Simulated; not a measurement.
# Ba2N6Mn, PBE: a self-consistent calculation at fixed positions

Program: an electronic-structure code (development build), plane waves with its own PAW datasets. The cell is a crystal's, with a point defect. It was generated, and needn't be a real material.

## Input

Lengths are in Å, energies in eV and positions fractional. Keys for the starting density, mixing and convergence are left out.

```yaml
crystal:
  lattice:
    - [-0.00757, 4.256941, 4.283991]
    - [4.304709, 0.003131, 4.27329]
    - [4.323466, 4.264996, -0.015626]
  atoms:
    - { symbol: Ba, position: [0.24688, 0.246297, 0.256853] }
    - { symbol: Ba, position: [0.755918, 0.755822, 0.73742] }
    - { symbol: "N", position: [0.739182, 0.245152, 0.260311] }
    - { symbol: "N", position: [0.256619, 0.753668, 0.246014] }
    - { symbol: "N", position: [0.251764, 0.755949, 0.746019] }
    - { symbol: "N", position: [0.750023, 0.247093, 0.740503] }
    - { symbol: "N", position: [0.234893, 0.278266, 0.736338] }
    - { symbol: "N", position: [0.743061, 0.761467, 0.249252] }
    - { symbol: Mn, position: [0.993175, 0.005254, 0.004876] }
kpoints:
  mp_grid: { grid: [4, 4, 4], shift: [0.0, 0.5, 0.0] }
magnetization:
  spin_polarized: false
scf:
  occupations: { method: fermi_dirac, width: 0.027 }
  lower_state_search: "off"
hamiltonian:
  pseudopotentials: { kind: paw }
  xc: pbe
total_charge: -2
basis:
  ecutwfc: 420
```

## Result

- Free energy: -18075.6050 eV per cell, -2008.4006 eV per atom (its zero depends on the PAW datasets)
- Energy extrapolated to zero smearing: -18075.5941 eV per cell
- Valence electrons: 67
- k-points at the start of the run: 32
- Spin: not polarised

Electrons near each atom are the smooth valence density's integral over a sphere (radii in Å: Ba 1.40, N 1.02, Mn 1.40). The spheres may overlap, only waves up to 11 Å⁻¹ are summed, and the values aren't ionic charges.

| Atom | Electrons |
|---|---|
| Ba 1 | 7.44 |
| Ba 2 | 7.45 |
| N 3 | 4.44 |
| N 4 | 4.43 |
| N 5 | 4.43 |
| N 6 | 4.43 |
| N 7 | 4.42 |
| N 8 | 4.45 |
| Mn 9 | 14.65 |

Long-wave Fourier components of the smooth valence density, as its integral over the cell times exp(-iG·r), in electrons:

| h k l | d, Å | Re | Im |
|---|---|---|---|
| 0 0 1 | 4.967 | 11.0 | -0.42 |
| 1 0 0 | 4.955 | 12.7 | 0.55 |
| 1 1 1 | 4.943 | 12.6 | -0.28 |
| 0 1 0 | 4.939 | 13.1 | -0.36 |
| 0 1 1 | 4.318 | 9.27 | -1.04 |
| 1 1 0 | 4.286 | 9.36 | 0.77 |
| 1 0 1 | 4.259 | 9.33 | 0.89 |
| 1 0 -1 | 3.051 | 10.6 | -0.35 |
| 1 1 2 | 3.036 | 10.6 | -0.47 |
| 1 2 1 | 3.033 | 10.6 | 0.43 |
| 1 -1 0 | 3.028 | 10.4 | 1.99 |
| 0 1 -1 | 3.023 | 10.6 | 1.36 |
| 2 1 1 | 3.020 | 10.5 | 0.02 |
| 0 1 2 | 2.605 | 9.60 | -0.93 |

This state isn't known to be the ground state.
